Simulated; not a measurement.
# Hg3Ge2S8K2, r2SCAN: a self-consistent calculation at fixed positions

Program: an electronic-structure code (development build), plane waves with its own PAW datasets. The cell is a slab in vacuum. It was generated, and needn't be a real material.

## Input

Lengths are in Å, energies in eV and positions fractional. Keys for the starting density, mixing and convergence are left out.

```yaml
crystal:
  lattice:
    - [6.301996, 0.0, 0.0]
    - [-0.229289, -11.130058, 0.0]
    - [0.0, 0.0, 21.93894225]
  atoms:
    - { symbol: Hg, position: [0.713165, 0.327098, 0.53713793] }
    - { symbol: Hg, position: [0.151029, 0.481332, 0.4044174] }
    - { symbol: Hg, position: [0.500277, 0.908152, 0.44128993] }
    - { symbol: Ge, position: [0.175469, 0.136563, 0.49037814] }
    - { symbol: Ge, position: [0.617104, 0.615848, 0.46978488] }
    - { symbol: S, position: [0.276871, 0.337135, 0.49698368] }
    - { symbol: S, position: [0.733416, 0.517681, 0.38743892] }
    - { symbol: S, position: [0.281803, 0.040986, 0.40898774] }
    - { symbol: S, position: [0.789907, 0.804388, 0.48847602] }
    - { symbol: S, position: [0.825215, 0.140734, 0.48146975] }
    - { symbol: S, position: [0.698909, 0.532801, 0.56072421] }
    - { symbol: S, position: [0.273677, 0.022953, 0.56098885] }
    - { symbol: S, position: [0.270224, 0.646728, 0.46154111] }
    - { symbol: K, position: [0.768563, 0.979873, 0.61256108] }
    - { symbol: K, position: [0.198775, 0.507135, 0.60312642] }
kpoints:
  mp_grid: { grid: [3, 2, 1], shift: [0.5, 0.5, 0.0] }
magnetization:
  spin_polarized: false
scf:
  occupations: { method: gaussian, width: 0.1157 }
  lower_state_search: "off"
hamiltonian:
  pseudopotentials: { kind: paw }
  xc: r2scan
efield:
  axis: 3
  dipole_correction: true
  amplitude: -0.155
basis:
  ecutwfc: 500
```

## Result

- Free energy: -60425.5854 eV per cell, -4028.3724 eV per atom (its zero depends on the PAW datasets)
- Energy extrapolated to zero smearing: -60425.5854 eV per cell
- Valence electrons: 154
- k-points at the start of the run: 3
- Spin: not polarised

Electrons near each atom are the smooth valence density's integral over a sphere (radii in Å: Hg 1.40, Ge 1.40, S 1.32, K 1.40). The spheres may overlap, only waves up to 11 Å⁻¹ are summed, and the values aren't ionic charges.

| Atom | Electrons |
|---|---|
| Hg 1 | 18.58 |
| Hg 2 | 18.51 |
| Hg 3 | 18.75 |
| Ge 4 | 13.46 |
| Ge 5 | 13.18 |
| S 6 | 5.29 |
| S 7 | 5.20 |
| S 8 | 5.58 |
| S 9 | 5.27 |
| S 10 | 5.29 |
| S 11 | 5.41 |
| S 12 | 5.41 |
| S 13 | 5.39 |
| K 14 | 7.79 |
| K 15 | 7.81 |

Long-wave Fourier components of the smooth valence density, as its integral over the cell times exp(-iG·r), in electrons:

| h k l | d, Å | Re | Im |
|---|---|---|---|
| 0 0 1 | 21.939 | -139 | -11.6 |
| 0 1 0 | 11.130 | -14.0 | -8.47 |
| 0 0 2 | 10.970 | 101 | 20.1 |
| 0 1 1 | 9.926 | 18.0 | 14.3 |
| 0 1 -1 | 9.926 | 4.05 | 3.13 |
| 0 1 2 | 7.813 | -17.1 | -16.2 |
| 0 1 -2 | 7.813 | 9.98 | -2.68 |
| 0 0 3 | 7.313 | -54.9 | -23.8 |
| 1 0 0 | 6.301 | -13.7 | -0.34 |
| 0 1 3 | 6.112 | 14.3 | 12.1 |
| 0 1 -3 | 6.112 | -24.1 | 8.46 |
| 1 0 1 | 6.056 | 2.92 | 1.86 |
| 1 0 -1 | 6.056 | 25.2 | -3.67 |
| 0 2 0 | 5.565 | 37.4 | 1.94 |

This state isn't known to be the ground state.
